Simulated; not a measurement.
# SrY2Bi2, LDA: a self-consistent calculation at fixed positions

Program: an electronic-structure code (development build), plane waves with its own PAW datasets. The cell is a known structure type with other elements put in, then strained and with its atoms displaced. It was generated, and needn't be a real material.

## Input

Lengths are in Å, energies in eV and positions fractional. Keys for the starting density, mixing and convergence are left out.

```yaml
crystal:
  lattice:
    - [2.459102, 4.237681, -0.015103]
    - [-2.436365, 4.224554, -0.036288]
    - [0.03519, -0.049285, 8.043993]
  atoms:
    - { symbol: Sr, position: [0.015936, 0.955875, 0.02178] }
    - { symbol: "Y", position: [0.387051, 0.235027, 0.610712] }
    - { symbol: "Y", position: [0.707404, 0.627309, 0.367148] }
    - { symbol: Bi, position: [0.258226, 0.361102, 0.205669] }
    - { symbol: Bi, position: [0.651956, 0.633226, 0.684027] }
kpoints:
  mp_grid: { grid: [4, 4, 3], shift: [0.5, 0.5, 0.0] }
magnetization:
  spin_polarized: false
scf:
  occupations: { method: fermi_dirac }
  lower_state_search: "off"
hamiltonian:
  pseudopotentials: { kind: paw }
  xc: lda
basis:
  ecutwfc: 420
```

## Result

- Free energy: -35107.7873 eV per cell, -7021.5575 eV per atom (its zero depends on the PAW datasets)
- Energy extrapolated to zero smearing: -35107.6969 eV per cell
- Valence electrons: 62
- k-points at the start of the run: 24
- Spin: not polarised

Electrons near each atom are the smooth valence density's integral over a sphere (radii in Å: Sr 1.40, Y 1.40, Bi 1.40). The spheres may overlap, only waves up to 11 Å⁻¹ are summed, and the values aren't ionic charges.

| Atom | Electrons |
|---|---|
| Sr 1 | 8.07 |
| Y 2 | 9.08 |
| Y 3 | 9.18 |
| Bi 4 | 13.19 |
| Bi 5 | 13.33 |

Long-wave Fourier components of the smooth valence density, as its integral over the cell times exp(-iG·r), in electrons:

| h k l | d, Å | Re | Im |
|---|---|---|---|
| 0 0 1 | 8.043 | -7.11 | -2.84 |
| 1 0 0 | 4.247 | -7.77 | -0.27 |
| 1 1 0 | 4.231 | -12.8 | -3.26 |
| 0 1 0 | 4.227 | -12.2 | -0.47 |
| 0 0 2 | 4.022 | -9.16 | -14.7 |
| 1 1 -1 | 3.763 | 2.13 | 3.42 |
| 0 1 -1 | 3.763 | 15.0 | -4.71 |
| 1 0 1 | 3.758 | 3.38 | -15.0 |
| 1 0 -1 | 3.754 | 22.3 | -0.02 |
| 1 1 1 | 3.726 | 18.5 | 10.5 |
| 0 1 1 | 3.721 | 2.87 | 1.44 |
| 0 1 -2 | 2.934 | 19.6 | -0.18 |
| 1 1 -2 | 2.933 | 4.45 | -1.66 |
| 1 0 2 | 2.922 | -0.73 | 5.61 |

This state isn't known to be the ground state.
